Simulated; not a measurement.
# Ca2S2, PBEsol: a self-consistent calculation at fixed positions

Program: an electronic-structure code (development build), plane waves with its own PAW datasets. The cell is strained, with displaced atoms. It was generated, and needn't be a real material.

## Input

Lengths are in Å, energies in eV and positions fractional. Keys for the starting density, mixing and convergence are left out.

```yaml
crystal:
  lattice:
    - [-2.663666, 5.532444, 2.788247]
    - [2.685388, -0.014066, 2.838101]
    - [2.714557, 2.813285, -0.043236]
  atoms:
    - { symbol: Ca, position: [0.008472, 0.006721, 0.000123] }
    - { symbol: Ca, position: [0.486777, 0.50836, 0.008675] }
    - { symbol: S, position: [0.246566, 0.740586, 0.508093] }
    - { symbol: S, position: [0.765626, 0.22629, 0.52995] }
kpoints:
  mp_grid: { grid: [3, 5, 6], shift: [0.0, 0.5, 0.5] }
magnetization:
  spin_polarized: false
scf:
  occupations: { method: fermi_dirac }
  lower_state_search: "off"
hamiltonian:
  pseudopotentials: { kind: paw }
  xc: pbesol
basis:
  ecutwfc: 420
```

## Result

- Free energy: -5365.8607 eV per cell, -1341.4652 eV per atom (its zero depends on the PAW datasets)
- Energy extrapolated to zero smearing: -5365.8607 eV per cell
- Valence electrons: 32
- k-points at the start of the run: 45
- Spin: not polarised

Electrons near each atom are the smooth valence density's integral over a sphere (radii in Å: Ca 1.40, S 1.32). The spheres may overlap, only waves up to 11 Å⁻¹ are summed, and the values aren't ionic charges.

| Atom | Electrons |
|---|---|
| Ca 1 | 8.60 |
| Ca 2 | 8.54 |
| S 3 | 5.46 |
| S 4 | 5.40 |

Long-wave Fourier components of the smooth valence density, as its integral over the cell times exp(-iG·r), in electrons:

| h k l | d, Å | Re | Im |
|---|---|---|---|
| 1 0 0 | 6.343 | 0.65 | -1.13 |
| 0 1 0 | 3.421 | 0.32 | 0.11 |
| 1 0 1 | 3.400 | -0.84 | -0.37 |
| 0 1 1 | 3.276 | 0.20 | 0.37 |
| 0 0 1 | 3.254 | 5.89 | 0.41 |
| 1 -1 0 | 3.207 | 5.90 | 1.61 |
| 1 1 1 | 3.189 | 5.86 | -0.39 |
| 2 0 0 | 3.172 | 5.81 | 0.81 |
| 1 1 0 | 2.847 | 15.7 | -0.02 |
| 2 0 1 | 2.792 | 15.1 | -0.90 |
| 1 -1 -1 | 2.694 | 14.4 | 0.79 |
| 1 0 -1 | 2.564 | 0.09 | -0.91 |
| 2 1 1 | 2.555 | -0.58 | -0.96 |
| 2 -1 0 | 2.510 | -0.47 | -1.23 |

This state isn't known to be the ground state.
